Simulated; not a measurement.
# La2Pt4, a composed functional: a self-consistent calculation at fixed positions

Program: an electronic-structure code (development build), plane waves with its own PAW datasets. The cell is strained, with displaced atoms. It was generated, and needn't be a real material.

## Input

Lengths are in Å, energies in eV and positions fractional. Keys for the starting density, mixing and convergence are left out.

```yaml
crystal:
  lattice:
    - [0.021948, 3.895693, 3.851967]
    - [3.714475, 0.134693, 3.739222]
    - [3.886735, 3.955209, -0.037567]
  atoms:
    - { symbol: La, position: [0.012147, 0.000587, 0.956038] }
    - { symbol: La, position: [0.270651, 0.200295, 0.232751] }
    - { symbol: Pt, position: [0.630897, 0.619506, 0.657679] }
    - { symbol: Pt, position: [0.105286, 0.610415, 0.677543] }
    - { symbol: Pt, position: [0.634984, 0.635422, 0.096079] }
    - { symbol: Pt, position: [0.610802, 0.115224, 0.667502] }
kpoints:
  mp_grid: { grid: [3, 3, 2], shift: [0, 0, 0] }
magnetization:
  spin_polarized: false
scf:
  occupations: { method: fermi_dirac, width: 0.0225 }
hamiltonian:
  pseudopotentials: { kind: paw }
  xc:
    exchange: pbe
    correlation: pbe
    exx: { coeff: 0.197, omega: 0.133 }
basis:
  ecutwfc: 420
```

## Result

The hybrid ran on the mesh above. Its free energy and density were then corrected to a 4×4×4 mesh, by adding the change that a PBE run showed between the two meshes.

- Free energy: -62610.5577 eV per cell, -10435.0929 eV per atom (its zero depends on the PAW datasets)
- Valence electrons: 94
- k-points at the start of the run: 10
- Spin: not polarised

Electrons near each atom are the smooth valence density's integral over a sphere (radii in Å: La 1.40, Pt 1.40). The spheres may overlap, only waves up to 11 Å⁻¹ are summed, and the values aren't ionic charges.

| Atom | Electrons |
|---|---|
| La 1 | 8.41 |
| La 2 | 8.38 |
| Pt 3 | 17.33 |
| Pt 4 | 17.39 |
| Pt 5 | 17.45 |
| Pt 6 | 17.42 |

Long-wave Fourier components of the smooth valence density, as its integral over the cell times exp(-iG·r), in electrons:

| h k l | d, Å | Re | Im |
|---|---|---|---|
| 0 0 1 | 4.514 | -2.21 | 24.2 |
| 1 1 1 | 4.453 | -15.3 | -12.7 |
| 1 0 0 | 4.422 | -13.0 | 14.3 |
| 0 1 0 | 4.249 | -11.3 | 13.5 |
| 1 0 1 | 3.854 | -4.43 | 1.48 |
| 1 1 0 | 3.812 | -6.35 | -1.82 |
| 0 1 1 | 3.784 | -3.80 | -0.58 |
| 1 1 2 | 2.772 | 5.46 | -3.45 |
| 1 0 -1 | 2.741 | 6.83 | 1.17 |
| 2 1 1 | 2.739 | 6.80 | 2.91 |
| 0 1 -1 | 2.682 | 5.81 | 5.23 |
| 1 -1 0 | 2.633 | 5.69 | -2.74 |
| 1 2 1 | 2.633 | 5.56 | 4.14 |
| 2 1 2 | 2.356 | 12.1 | -14.0 |

This state isn't known to be the ground state.
